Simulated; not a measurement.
# SMo, PBEsol: a self-consistent calculation at fixed positions

Program: an electronic-structure code (development build), plane waves with its own PAW datasets. The cell is a known structure type with other elements put in, at an estimated volume. It was generated, and needn't be a real material.

## Input

Lengths are in Å, energies in eV and positions fractional. Keys for the starting density, mixing and convergence are left out.

```yaml
crystal:
  lattice:
    - [0.0, 2.61923, 2.61923]
    - [2.61923, 0.0, 2.61923]
    - [2.61923, 2.61923, 0.0]
  atoms:
    - { symbol: S, position: [0.5, 0.5, 0.5] }
    - { symbol: Mo, position: [0.0, 0.0, 0.0] }
kpoints:
  mp_grid: { grid: [6, 6, 6], shift: [0.0, 0.0, 0.0] }
magnetization:
  spin_polarized: false
scf:
  occupations: { method: fermi_dirac }
  lower_state_search: "off"
hamiltonian:
  pseudopotentials: { kind: paw }
  xc: pbesol
basis:
  ecutwfc: 420
```

## Result

- Free energy: -5781.6337 eV per cell, -2890.8168 eV per atom (its zero depends on the PAW datasets)
- Energy extrapolated to zero smearing: -5781.5769 eV per cell
- Valence electrons: 20
- k-points at the start of the run: 16
- Spin: not polarised

Electrons near each atom are the smooth valence density's integral over a sphere (radii in Å: S 1.32, Mo 1.40). The spheres may overlap, only waves up to 11 Å⁻¹ are summed, and the values aren't ionic charges.

| Atom | Electrons |
|---|---|
| S 1 | 5.45 |
| Mo 2 | 12.39 |

Long-wave Fourier components of the smooth valence density, as its integral over the cell times exp(-iG·r), in electrons:

| h k l | d, Å | Re | Im |
|---|---|---|---|
| 1 1 1 | 3.024 | 5.13 | 0.00 |
| 0 0 1 | 3.024 | 5.13 | 0.00 |
| 0 1 0 | 3.024 | 5.13 | 0.00 |
| 1 0 0 | 3.024 | 5.13 | 0.00 |
| 0 1 1 | 2.619 | 8.50 | 0.00 |
| 1 0 1 | 2.619 | 8.50 | 0.00 |
| 1 1 0 | 2.619 | 8.50 | 0.00 |
| 1 1 2 | 1.852 | 4.30 | 0.00 |
| 1 2 1 | 1.852 | 4.30 | 0.00 |
| 1 -1 0 | 1.852 | 4.30 | 0.00 |
| 2 1 1 | 1.852 | 4.30 | 0.00 |
| 0 1 -1 | 1.852 | 4.30 | 0.00 |
| 1 0 -1 | 1.852 | 4.30 | 0.00 |
| 0 1 2 | 1.579 | 2.53 | 0.00 |

This state isn't known to be the ground state.
